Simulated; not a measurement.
# F6PtNa2, PBE: a self-consistent calculation at fixed positions

Program: an electronic-structure code (development build), plane waves with its own PAW datasets. The cell is a known structure type with other elements put in, at an estimated volume. It was generated, and needn't be a real material.

## Input

Lengths are in Å, energies in eV and positions fractional. Keys for the starting density, mixing and convergence are left out.

```yaml
crystal:
  lattice:
    - [5.366772, 0.0, 0.0]
    - [-2.683386, 4.647764, 0.0]
    - [0.0, 0.0, 4.323233]
  atoms:
    - { symbol: F, position: [0.15, 0.85, 0.25] }
    - { symbol: F, position: [0.15, 0.3, 0.25] }
    - { symbol: F, position: [0.7, 0.85, 0.25] }
    - { symbol: F, position: [0.85, 0.15, 0.75] }
    - { symbol: F, position: [0.3, 0.15, 0.75] }
    - { symbol: F, position: [0.85, 0.7, 0.75] }
    - { symbol: Pt, position: [0.0, 0.0, 0.0] }
    - { symbol: Na, position: [0.3333, 0.6667, 0.74] }
    - { symbol: Na, position: [0.6667, 0.3333, 0.26] }
kpoints:
  mp_grid: { grid: [4, 4, 4], shift: [0.0, 0.0, 0.5] }
magnetization:
  spin_polarized: false
scf:
  occupations: { method: fermi_dirac }
  lower_state_search: "off"
hamiltonian:
  pseudopotentials: { kind: paw }
  xc: pbe
basis:
  ecutwfc: 420
```

## Result

- Free energy: -20343.2672 eV per cell, -2260.3630 eV per atom (its zero depends on the PAW datasets)
- Energy extrapolated to zero smearing: -20343.2672 eV per cell
- Valence electrons: 78
- k-points at the start of the run: 20
- Spin: not polarised

Electrons near each atom are the smooth valence density's integral over a sphere (radii in Å: F 0.96, Pt 1.40, Na 1.40). The spheres may overlap, only waves up to 11 Å⁻¹ are summed, and the values aren't ionic charges.

| Atom | Electrons |
|---|---|
| F 1 | 6.88 |
| F 2 | 6.88 |
| F 3 | 6.88 |
| F 4 | 6.88 |
| F 5 | 6.88 |
| F 6 | 6.88 |
| Pt 7 | 20.00 |
| Na 8 | 8.14 |
| Na 9 | 8.14 |

Long-wave Fourier components of the smooth valence density, as the integral over the cell of the density times exp(-iG·r), in electrons:

| h k l | d, Å | Re | Im |
|---|---|---|---|
| 0 1 0 | 4.648 | 17.5 | 0.00 |
| 1 0 0 | 4.648 | 17.5 | 0.00 |
| 1 -1 0 | 4.648 | 17.5 | 0.00 |
| 0 0 1 | 4.323 | 12.6 | 0.00 |
| 0 1 1 | 3.166 | 7.35 | 0.00 |
| 0 1 -1 | 3.166 | 15.7 | 0.00 |
| 1 0 1 | 3.166 | 15.7 | 0.00 |
| 1 0 -1 | 3.166 | 7.35 | 0.00 |
| 1 -1 1 | 3.166 | 7.35 | 0.00 |
| 1 -1 -1 | 3.166 | 15.7 | 0.00 |
| 1 1 0 | 2.683 | 12.9 | 0.00 |
| 1 -2 0 | 2.683 | 12.9 | 0.00 |
| 2 -1 0 | 2.683 | 12.9 | 0.00 |
| 0 2 0 | 2.324 | -11.0 | 0.00 |

This state isn't known to be the ground state.
